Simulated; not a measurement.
# Cl4Bi2Hg2S2, r2SCAN with spin-orbit coupling: a self-consistent calculation at fixed positions

Program: an electronic-structure code (development build), plane waves with its own PAW datasets. The cell is a known structure type with other elements put in, at an estimated volume. It was generated, and needn't be a real material.

## Input

Lengths are in Å, energies in eV and positions fractional. Keys for the starting density, mixing and convergence are left out.

```yaml
crystal:
  lattice:
    - [4.010197, 0.0, 0.0]
    - [2.005099, -6.923675, 0.0]
    - [0.0, 0.0, -8.911101]
  atoms:
    - { symbol: Cl, position: [0.34378, 0.31244, 0.43785] }
    - { symbol: Cl, position: [0.65622, 0.68756, 0.93785] }
    - { symbol: Cl, position: [0.65622, 0.68756, 0.56215] }
    - { symbol: Cl, position: [0.34378, 0.31244, 0.06215] }
    - { symbol: Bi, position: [0.29152, 0.41696, 0.75] }
    - { symbol: Bi, position: [0.70848, 0.58304, 0.25] }
    - { symbol: Hg, position: [0.0, 0.0, 0.5] }
    - { symbol: Hg, position: [0.0, 0.0, 0.0] }
    - { symbol: S, position: [0.91903, 0.16194, 0.75] }
    - { symbol: S, position: [0.08097, 0.83806, 0.25] }
kpoints:
  mp_grid: { grid: [5, 3, 2], shift: [0.5, 0.0, 0.5] }
magnetization:
  noncollinear: true
  spin_orbit: true
scf:
  occupations: { method: fermi_dirac }
hamiltonian:
  pseudopotentials: { kind: paw_fr }
  xc: r2scan
basis:
  ecutwfc: 500
```

## Result

- Free energy: -58509.4771 eV per cell, -5850.9477 eV per atom (its zero depends on the PAW datasets)
- Energy extrapolated to zero smearing: -58509.4084 eV per cell
- Valence electrons: 110
- k-points at the start of the run: 8
- Spin: spinor wavefunctions, with every site's spin moment under 0.01 μB

Electrons near each atom are the smooth valence density's integral over a sphere (radii in Å: Cl 1.28, Bi 1.40, Hg 1.40, S 1.32). The spheres may overlap, only waves up to 11 Å⁻¹ are summed, and the values aren't ionic charges.

| Atom | Electrons |
|---|---|
| Cl 1 | 6.20 |
| Cl 2 | 6.20 |
| Cl 3 | 6.20 |
| Cl 4 | 6.20 |
| Bi 5 | 12.66 |
| Bi 6 | 12.66 |
| Hg 7 | 18.54 |
| Hg 8 | 18.54 |
| S 9 | 5.36 |
| S 10 | 5.36 |

Long-wave Fourier components of the smooth valence density, as its integral over the cell times exp(-iG·r), in electrons:

| h k l | d, Å | Re | Im |
|---|---|---|---|
| 0 1 0 | 6.924 | 9.68 | 0.00 |
| 0 1 1 | 5.467 | 11.6 | 0.00 |
| 0 1 -1 | 5.467 | -11.6 | 0.00 |
| 0 0 2 | 4.456 | 16.7 | 0.00 |
| 1 0 0 | 3.852 | 20.5 | 0.00 |
| 1 1 0 | 3.852 | 20.5 | 0.00 |
| 0 1 2 | 3.747 | 37.0 | 0.00 |
| 0 1 -2 | 3.747 | 37.0 | 0.00 |
| 1 0 1 | 3.536 | 9.01 | 0.00 |
| 1 0 -1 | 3.536 | -9.01 | 0.00 |
| 1 1 1 | 3.536 | -9.01 | 0.00 |
| 1 1 -1 | 3.536 | 9.01 | 0.00 |
| 0 2 0 | 3.462 | 22.0 | 0.00 |
| 0 2 1 | 3.227 | -5.20 | 0.00 |

This state isn't known to be the ground state.
